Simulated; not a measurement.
# La2Ni, HSE06: a self-consistent calculation at fixed positions

Program: an electronic-structure code (development build), plane waves with its own PAW datasets. The cell is a known structure type with other elements put in, at an estimated volume. It was generated, and needn't be a real material.

## Input

Lengths are in Å, energies in eV and positions fractional. Keys for the starting density, mixing and convergence are left out.

```yaml
crystal:
  lattice:
    - [1.8829029, 3.26128292, 0.0]
    - [-1.8829029, 3.26128292, 0.0]
    - [-1.8829029, 1.08709134, 6.53592995]
  atoms:
    - { symbol: La, position: [0.2639, 0.4722, 0.7917] }
    - { symbol: La, position: [0.7361, 0.5278, 0.2083] }
    - { symbol: Ni, position: [0.0, 0.0, 0.0], spin: 2.0 }
kpoints:
  mp_grid: { grid: [3, 4, 2], shift: [0, 0, 0] }
magnetization:
  spin_polarized: true
scf:
  occupations: { method: fermi_dirac, width: 0.0867 }
hamiltonian:
  pseudopotentials: { kind: paw }
  xc: hse06
basis:
  ecutwfc: 420
```

## Result

The hybrid ran on the mesh above. Its free energy and density were then corrected to a 6×6×3 mesh, by adding the change that a PBE run showed between the two meshes.

- Free energy: -18345.8692 eV per cell, -6115.2897 eV per atom (its zero depends on the PAW datasets)
- Valence electrons: 40
- Spin: collinear, with every site's spin moment under 0.01 μB

Electrons near each atom are the smooth valence density's integral over a sphere (radii in Å: La 1.40, Ni 1.38). The spheres may overlap, only waves up to 11 Å⁻¹ are summed, and the values aren't ionic charges.

| Atom | Electrons |
|---|---|
| La 1 | 8.49 |
| La 2 | 8.49 |
| Ni 3 | 18.41 |

Long-wave Fourier components of the smooth valence density, as its integral over the cell times exp(-iG·r), in electrons:

| h k l | d, Å | Re | Im |
|---|---|---|---|
| 0 0 1 | 6.536 | 21.5 | 0.00 |
| 0 0 2 | 3.268 | 6.47 | 0.00 |
| 1 0 0 | 3.217 | 13.3 | 0.00 |
| 0 1 1 | 3.217 | 13.4 | 0.00 |
| 1 1 0 | 3.217 | 13.4 | 0.00 |
| 1 0 -1 | 3.095 | 5.70 | 0.00 |
| 0 1 0 | 3.095 | 5.69 | 0.00 |
| 1 1 1 | 3.095 | 5.70 | 0.00 |
| 1 0 1 | 2.715 | 19.2 | 0.00 |
| 0 1 2 | 2.715 | 19.2 | 0.00 |
| 1 1 -1 | 2.715 | 19.3 | 0.00 |
| 1 0 -2 | 2.507 | 10.0 | 0.00 |
| 0 1 -1 | 2.507 | 10.0 | 0.00 |
| 1 1 2 | 2.507 | 10.0 | 0.00 |

This state isn't known to be the ground state.
